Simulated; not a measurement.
# Sr2ZnN2, a composed functional: a self-consistent calculation at fixed positions

Program: an electronic-structure code (development build), plane waves with its own PAW datasets. The cell matches entry 1005019 of the Crystallography Open Database, at 0.998 times its volume per atom.

## Input

Lengths are in Å, energies in eV and positions fractional. Keys for the starting density, mixing and convergence are left out.

```yaml
crystal:
  lattice:
    - [0.0, 3.853885, 0.0]
    - [3.853885, 0.0, 0.0]
    - [1.926943, 1.926943, -6.462612]
  atoms:
    - { symbol: Sr, position: [0.3409, 0.3409, 0.3182] }
    - { symbol: Sr, position: [0.6591, 0.6591, 0.6818] }
    - { symbol: Zn, position: [0.0, 0.0, 0.0] }
    - { symbol: "N", position: [0.1449, 0.1449, 0.7102] }
    - { symbol: "N", position: [0.8551, 0.8551, 0.2898] }
kpoints:
  mp_grid: { grid: [5, 5, 3], shift: [0.0, 0.0, 0.5] }
magnetization:
  spin_polarized: false
scf:
  occupations: { method: fermi_dirac, width: 0.1405 }
  lower_state_search: "off"
hamiltonian:
  pseudopotentials: { kind: paw }
  xc: { exchange: { rpbe: 0.56, b88: 0.44 }, correlation: pbe }
basis:
  ecutwfc: 420
```

## Result

- Free energy: -11207.0387 eV per cell, -2241.4077 eV per atom (its zero depends on the PAW datasets)
- Energy extrapolated to zero smearing: -11207.0332 eV per cell
- Valence electrons: 42
- k-points at the start of the run: 24
- Spin: not polarised

Electrons near each atom are the smooth valence density's integral over a sphere (radii in Å: Sr 1.40, Zn 1.40, N 1.02). The spheres may overlap, only waves up to 11 Å⁻¹ are summed, and the values aren't ionic charges.

| Atom | Electrons |
|---|---|
| Sr 1 | 8.10 |
| Sr 2 | 8.10 |
| Zn 3 | 11.87 |
| N 4 | 4.74 |
| N 5 | 4.74 |

Long-wave Fourier components of the smooth valence density, as its integral over the cell times exp(-iG·r), in electrons:

| h k l | d, Å | Re | Im |
|---|---|---|---|
| 0 0 1 | 6.463 | 1.70 | 0.00 |
| 0 1 0 | 3.693 | 8.11 | 0.00 |
| 0 1 1 | 3.693 | 8.11 | 0.00 |
| 1 0 0 | 3.693 | 8.11 | 0.00 |
| 1 0 1 | 3.693 | 8.11 | 0.00 |
| 0 0 2 | 3.231 | -4.81 | 0.00 |
| 0 1 2 | 2.872 | 10.8 | 0.00 |
| 0 1 -1 | 2.872 | 10.8 | 0.00 |
| 1 0 2 | 2.872 | 10.8 | 0.00 |
| 1 0 -1 | 2.872 | 10.8 | 0.00 |
| 1 1 1 | 2.725 | 22.5 | 0.00 |
| 1 -1 0 | 2.725 | 22.5 | 0.00 |
| 1 -1 1 | 2.511 | 2.97 | 0.00 |
| 1 -1 -1 | 2.511 | 2.97 | 0.00 |

This state isn't known to be the ground state.
